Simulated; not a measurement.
# Sr2FeN2, a composed functional: a self-consistent calculation at fixed positions

Program: an electronic-structure code (development build), plane waves with its own PAW datasets. The cell is a known structure type with other elements put in, at an estimated volume. It was generated, and needn't be a real material.

## Input

Lengths are in Å, energies in eV and positions fractional. Keys for the starting density, mixing and convergence are left out.

```yaml
crystal:
  lattice:
    - [0.0, 3.821949, 0.0]
    - [3.821949, 0.0, 0.0]
    - [1.910975, 1.910975, -6.409058]
  atoms:
    - { symbol: Sr, position: [0.3409, 0.3409, 0.3182] }
    - { symbol: Sr, position: [0.6591, 0.6591, 0.6818] }
    - { symbol: Fe, position: [0.0, 0.0, 0.0], spin: 4.0 }
    - { symbol: "N", position: [0.1449, 0.1449, 0.7102] }
    - { symbol: "N", position: [0.8551, 0.8551, 0.2898] }
kpoints:
  mp_grid: { grid: [5, 5, 3], shift: [0, 0, 0] }
magnetization:
  spin_polarized: true
scf:
  occupations: { method: fermi_dirac }
hamiltonian:
  pseudopotentials: { kind: paw }
  xc: { exchange: pbe, correlation: pbe, exx: { coeff: 0.274 } }
basis:
  ecutwfc: 420
```

## Result

- Free energy: -12343.1510 eV per cell, -2468.6302 eV per atom (its zero depends on the PAW datasets)
- Energy extrapolated to zero smearing: -12343.1510 eV per cell
- Valence electrons: 46
- k-points at the start of the run: 24
- Spin: collinear
- Total spin moment of the cell: about 4.0 μB

Electrons near each atom are the smooth valence density's integral over a sphere (radii in Å: Sr 1.40, Fe 1.40, N 1.02). The spheres may overlap, only waves up to 11 Å⁻¹ are summed, and the values aren't ionic charges. The spin moments are the program's own, from other spheres that don't overlap.

| Atom | Electrons | Spin moment, μB |
|---|---|---|
| Sr 1 | 8.12 | 0.01 |
| Sr 2 | 8.12 | 0.01 |
| Fe 3 | 15.80 | 3.21 |
| N 4 | 4.83 | 0.14 |
| N 5 | 4.83 | 0.14 |

Long-wave Fourier components of the smooth valence density, as the integral over the cell of the density times exp(-iG·r), in electrons:

| h k l | d, Å | Re | Im |
|---|---|---|---|
| 0 0 1 | 6.409 | 5.43 | 0.00 |
| 0 1 0 | 3.663 | 11.3 | 0.00 |
| 0 1 1 | 3.663 | 11.3 | 0.00 |
| 1 0 0 | 3.663 | 11.3 | 0.00 |
| 1 0 1 | 3.663 | 11.3 | 0.00 |
| 0 0 2 | 3.204 | -1.79 | 0.00 |
| 0 1 2 | 2.849 | 13.4 | 0.00 |
| 0 1 -1 | 2.849 | 13.4 | 0.00 |
| 1 0 2 | 2.849 | 13.4 | 0.00 |
| 1 0 -1 | 2.849 | 13.4 | 0.00 |
| 1 1 1 | 2.703 | 25.2 | 0.00 |
| 1 -1 0 | 2.703 | 25.0 | 0.00 |
| 1 1 0 | 2.490 | 5.59 | 0.00 |
| 1 1 2 | 2.490 | 5.59 | 0.00 |

This state isn't known to be the ground state. A hybrid can settle in a wrong state on a partly filled d or f shell, so these values are doubtful.
